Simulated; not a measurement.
# Cs2Hg2Br6, r2SCAN: a self-consistent calculation at fixed positions

Program: an electronic-structure code (development build), plane waves with its own PAW datasets. The cell is strained, with displaced atoms. It was generated, and needn't be a real material.

## Input

Lengths are in Å, energies in eV and positions fractional. Keys for the starting density, mixing and convergence are left out.

```yaml
crystal:
  lattice:
    - [11.601602, -0.112107, 0.05726]
    - [-0.056054, 6.059469, 0.071836]
    - [0.02863, 0.071836, 5.916274]
  atoms:
    - { symbol: Cs, position: [0.961123, 0.948686, 0.035053] }
    - { symbol: Cs, position: [0.495192, 0.991699, 0.992206] }
    - { symbol: Hg, position: [0.239547, 0.448673, 0.544717] }
    - { symbol: Hg, position: [0.712828, 0.517812, 0.547031] }
    - { symbol: Br, position: [0.987873, 0.52311, 0.52163] }
    - { symbol: Br, position: [0.498736, 0.482193, 0.474566] }
    - { symbol: Br, position: [0.291765, 0.97036, 0.47674] }
    - { symbol: Br, position: [0.735167, 0.002222, 0.504339] }
    - { symbol: Br, position: [0.245876, 0.503475, 0.989792] }
    - { symbol: Br, position: [0.769779, 0.501916, 0.987981] }
kpoints:
  mp_grid: { grid: [2, 3, 3], shift: [0.5, 0.5, 0.5] }
magnetization:
  spin_polarized: false
scf:
  occupations: { method: fermi_dirac }
  lower_state_search: "off"
hamiltonian:
  pseudopotentials: { kind: paw }
  xc: r2scan
basis:
  ecutwfc: 500
```

## Result

- Free energy: -55795.3272 eV per cell, -5579.5327 eV per atom (its zero depends on the PAW datasets)
- Energy extrapolated to zero smearing: -55795.3241 eV per cell
- Valence electrons: 100
- k-points at the start of the run: 9
- Spin: not polarised

Electrons near each atom are the smooth valence density's integral over a sphere (radii in Å: Cs 1.40, Hg 1.40, Br 1.40). The spheres may overlap, only waves up to 11 Å⁻¹ are summed, and the values aren't ionic charges.

| Atom | Electrons |
|---|---|
| Cs 1 | 6.67 |
| Cs 2 | 6.66 |
| Hg 3 | 18.30 |
| Hg 4 | 18.39 |
| Br 5 | 6.00 |
| Br 6 | 6.08 |
| Br 7 | 6.00 |
| Br 8 | 6.03 |
| Br 9 | 6.02 |
| Br 10 | 6.05 |

Long-wave Fourier components of the smooth valence density, as its integral over the cell times exp(-iG·r), in electrons:

| h k l | d, Å | Re | Im |
|---|---|---|---|
| 1 0 0 | 11.600 | -4.75 | 1.87 |
| 0 1 0 | 6.057 | -32.5 | 0.22 |
| 0 0 1 | 5.915 | -31.7 | 8.77 |
| 2 0 0 | 5.800 | -30.7 | -2.84 |
| 1 -1 0 | 5.412 | 6.19 | -1.14 |
| 1 1 0 | 5.328 | -6.94 | 2.68 |
| 1 0 1 | 5.291 | 4.21 | 0.51 |
| 1 0 -1 | 5.248 | 5.77 | 1.62 |
| 0 1 1 | 4.284 | 30.1 | -6.39 |
| 2 -1 0 | 4.230 | 29.8 | 6.85 |
| 0 1 -1 | 4.182 | 27.6 | 14.4 |
| 2 0 1 | 4.162 | 30.4 | 0.60 |
| 2 1 0 | 4.150 | 27.3 | 15.2 |
| 2 0 -1 | 4.120 | 23.8 | 18.9 |

This state isn't known to be the ground state.
